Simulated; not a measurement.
# LiTaO2, PBE: a self-consistent calculation at fixed positions

Program: an electronic-structure code (development build), plane waves with its own PAW datasets. The cell is a known structure type with other elements put in, then strained and with its atoms displaced. It was generated, and needn't be a real material.

## Input

Lengths are in Å, energies in eV and positions fractional. Keys for the starting density, mixing and convergence are left out.

```yaml
crystal:
  lattice:
    - [1.397481, 2.454003, -0.021988]
    - [-1.393164, 2.451511, -0.039617]
    - [0.028392, -1.695356, 5.101225]
  atoms:
    - { symbol: Li, position: [0.001715, 0.999753, 0.986625] }
    - { symbol: Ta, position: [0.496354, 0.509158, 0.501944] }
    - { symbol: O, position: [0.258855, 0.234204, 0.716481] }
    - { symbol: O, position: [0.754735, 0.77104, 0.290983] }
kpoints:
  mp_grid: { grid: [7, 7, 4], shift: [0.5, 0.0, 0.5] }
magnetization:
  spin_polarized: false
scf:
  occupations: { method: fermi_dirac }
  lower_state_search: "off"
hamiltonian:
  pseudopotentials: { kind: paw }
  xc: pbe
basis:
  ecutwfc: 420
```

## Result

- Free energy: -11272.5111 eV per cell, -2818.1278 eV per atom (its zero depends on the PAW datasets)
- Energy extrapolated to zero smearing: -11272.4966 eV per cell
- Valence electrons: 28
- k-points at the start of the run: 98
- Spin: not polarised

Electrons near each atom are the smooth valence density's integral over a sphere (radii in Å: Li 1.40, Ta 1.40, O 0.95). The spheres may overlap, only waves up to 11 Å⁻¹ are summed, and the values aren't ionic charges.

| Atom | Electrons |
|---|---|
| Li 1 | 3.21 |
| Ta 2 | 13.01 |
| O 3 | 6.01 |
| O 4 | 6.01 |

Long-wave Fourier components of the smooth valence density, as its integral over the cell times exp(-iG·r), in electrons:

| h k l | d, Å | Re | Im |
|---|---|---|---|
| 0 0 1 | 5.079 | -10.2 | 0.38 |
| 0 0 2 | 2.540 | -0.06 | 0.49 |
| 1 1 -1 | 2.430 | -2.38 | -0.08 |
| 1 0 0 | 2.397 | -3.37 | -0.12 |
| 0 1 0 | 2.385 | -2.38 | 0.27 |
| 0 1 -1 | 2.325 | -0.98 | -0.40 |
| 1 1 0 | 2.318 | -0.98 | 0.26 |
| 1 0 -1 | 2.314 | -0.83 | 0.14 |
| 1 1 -2 | 2.085 | 11.4 | -0.38 |
| 1 0 1 | 2.046 | 11.3 | -0.26 |
| 0 1 1 | 2.024 | 11.0 | -0.36 |
| 0 1 -2 | 1.918 | 0.14 | -0.08 |
| 1 0 -2 | 1.900 | 0.87 | -0.40 |
| 1 1 1 | 1.888 | 0.14 | 0.11 |

This state isn't known to be the ground state.
